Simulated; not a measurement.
# Cu2Ti2S4, r2SCAN: a self-consistent calculation at fixed positions

Program: an electronic-structure code (development build), plane waves with its own PAW datasets. The cell is a known structure type with other elements put in, at an estimated volume. It was generated, and needn't be a real material.

## Input

Lengths are in Å, energies in eV and positions fractional. Keys for the starting density, mixing and convergence are left out.

```yaml
crystal:
  lattice:
    - [0.0, 5.27361478, 0.0]
    - [5.27361478, 0.0, 0.0]
    - [2.63680689, 2.63680689, -5.16487595]
  atoms:
    - { symbol: Cu, position: [0.0, 0.0, 0.0] }
    - { symbol: Cu, position: [0.75, 0.25, 0.5] }
    - { symbol: Ti, position: [0.5, 0.5, 0.0] }
    - { symbol: Ti, position: [0.25, 0.75, 0.5] }
    - { symbol: S, position: [0.375, 0.37885, 0.75] }
    - { symbol: S, position: [0.62115, 0.125, 0.25] }
    - { symbol: S, position: [0.875, 0.87115, 0.75] }
    - { symbol: S, position: [0.12885, 0.625, 0.25] }
kpoints:
  mp_grid: { grid: [4, 4, 4], shift: [0.0, 0.0, 0.5] }
magnetization:
  spin_polarized: false
scf:
  occupations: { method: fermi_dirac, width: 0.0139 }
  lower_state_search: "off"
hamiltonian:
  pseudopotentials: { kind: paw }
  xc: r2scan
basis:
  ecutwfc: 500
```

## Result

- Free energy: -21901.6845 eV per cell, -2737.7106 eV per atom (its zero depends on the PAW datasets)
- Energy extrapolated to zero smearing: -21901.6831 eV per cell
- Valence electrons: 86
- k-points at the start of the run: 11
- Spin: not polarised

Electrons near each atom are the smooth valence density's integral over a sphere (radii in Å: Cu 1.40, Ti 1.40, S 1.32). The spheres may overlap, only waves up to 11 Å⁻¹ are summed, and the values aren't ionic charges.

| Atom | Electrons |
|---|---|
| Cu 1 | 18.82 |
| Cu 2 | 18.82 |
| Ti 3 | 11.40 |
| Ti 4 | 11.40 |
| S 5 | 5.67 |
| S 6 | 5.67 |
| S 7 | 5.67 |
| S 8 | 5.67 |

Long-wave Fourier components of the smooth valence density, as its integral over the cell times exp(-iG·r), in electrons:

| h k l | d, Å | Re | Im |
|---|---|---|---|
| 0 1 0 | 4.697 | 7.23 | -7.23 |
| 0 1 1 | 4.697 | 7.23 | 7.23 |
| 1 0 0 | 4.697 | 7.23 | 7.23 |
| 1 0 1 | 4.697 | 7.23 | -7.23 |
| 1 1 2 | 3.023 | 43.8 | -10.8 |
| 1 -1 1 | 3.023 | 43.8 | 10.8 |
| 1 -1 -1 | 3.023 | 43.8 | -10.8 |
| 1 1 0 | 3.023 | 43.8 | 10.8 |
| 0 1 2 | 2.883 | 7.36 | -7.36 |
| 1 0 2 | 2.883 | 7.36 | 7.36 |
| 0 1 -1 | 2.883 | 7.36 | 7.36 |
| 1 0 -1 | 2.883 | 7.36 | -7.36 |
| 0 2 1 | 2.637 | 32.3 | 0.00 |
| 2 0 1 | 2.637 | 32.3 | 0.00 |

This state isn't known to be the ground state.
